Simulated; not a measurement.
# CdTe, r2SCAN: a self-consistent calculation at fixed positions

Program: an electronic-structure code (development build), plane waves with its own PAW datasets. The cell matches entry 1010539 of the Crystallography Open Database, at 1.029 times its volume per atom.

## Input

Lengths are in Å, energies in eV and positions fractional. Keys for the starting density, mixing and convergence are left out.

```yaml
crystal:
  lattice:
    - [0.0, 3.235455, 3.235455]
    - [3.235455, 0.0, 3.235455]
    - [3.235455, 3.235455, 0.0]
  atoms:
    - { symbol: Cd, position: [0.0, 0.0, 0.0] }
    - { symbol: Te, position: [0.25, 0.25, 0.25] }
kpoints:
  mp_grid: { grid: [5, 5, 5], shift: [0.0, 0.0, 0.0] }
magnetization:
  spin_polarized: false
scf:
  occupations: { method: gaussian, width: 0.1085 }
  lower_state_search: "off"
hamiltonian:
  pseudopotentials: { kind: paw }
  xc: r2scan
basis:
  ecutwfc: 500
```

## Result

- Free energy: -15264.1112 eV per cell, -7632.0556 eV per atom (its zero depends on the PAW datasets)
- Energy extrapolated to zero smearing: -15264.1112 eV per cell
- Valence electrons: 36
- k-points at the start of the run: 10
- Spin: not polarised

Electrons near each atom are the smooth valence density's integral over a sphere (radii in Å: Cd 1.40, Te 1.40). The spheres may overlap, only waves up to 11 Å⁻¹ are summed, and the values aren't ionic charges.

| Atom | Electrons |
|---|---|
| Cd 1 | 18.73 |
| Te 2 | 14.21 |

Long-wave Fourier components of the smooth valence density, as its integral over the cell times exp(-iG·r), in electrons:

| h k l | d, Å | Re | Im |
|---|---|---|---|
| 0 0 1 | 3.736 | 15.2 | -11.1 |
| 0 1 0 | 3.736 | 15.2 | -11.1 |
| 1 0 0 | 3.736 | 15.2 | -11.1 |
| 1 1 1 | 3.736 | 15.2 | 11.1 |
| 0 1 1 | 3.236 | 4.09 | 0.00 |
| 1 0 1 | 3.236 | 4.09 | 0.00 |
| 1 1 0 | 3.236 | 4.09 | 0.00 |
| 1 2 1 | 2.288 | 17.8 | 0.00 |
| 2 1 1 | 2.288 | 17.8 | 0.00 |
| 0 1 -1 | 2.288 | 17.8 | 0.00 |
| 1 0 -1 | 2.288 | 17.8 | 0.00 |
| 1 1 2 | 2.288 | 17.8 | 0.00 |
| 1 -1 0 | 2.288 | 17.8 | 0.00 |
| 0 1 2 | 1.951 | 8.95 | 5.73 |

This state isn't known to be the ground state.
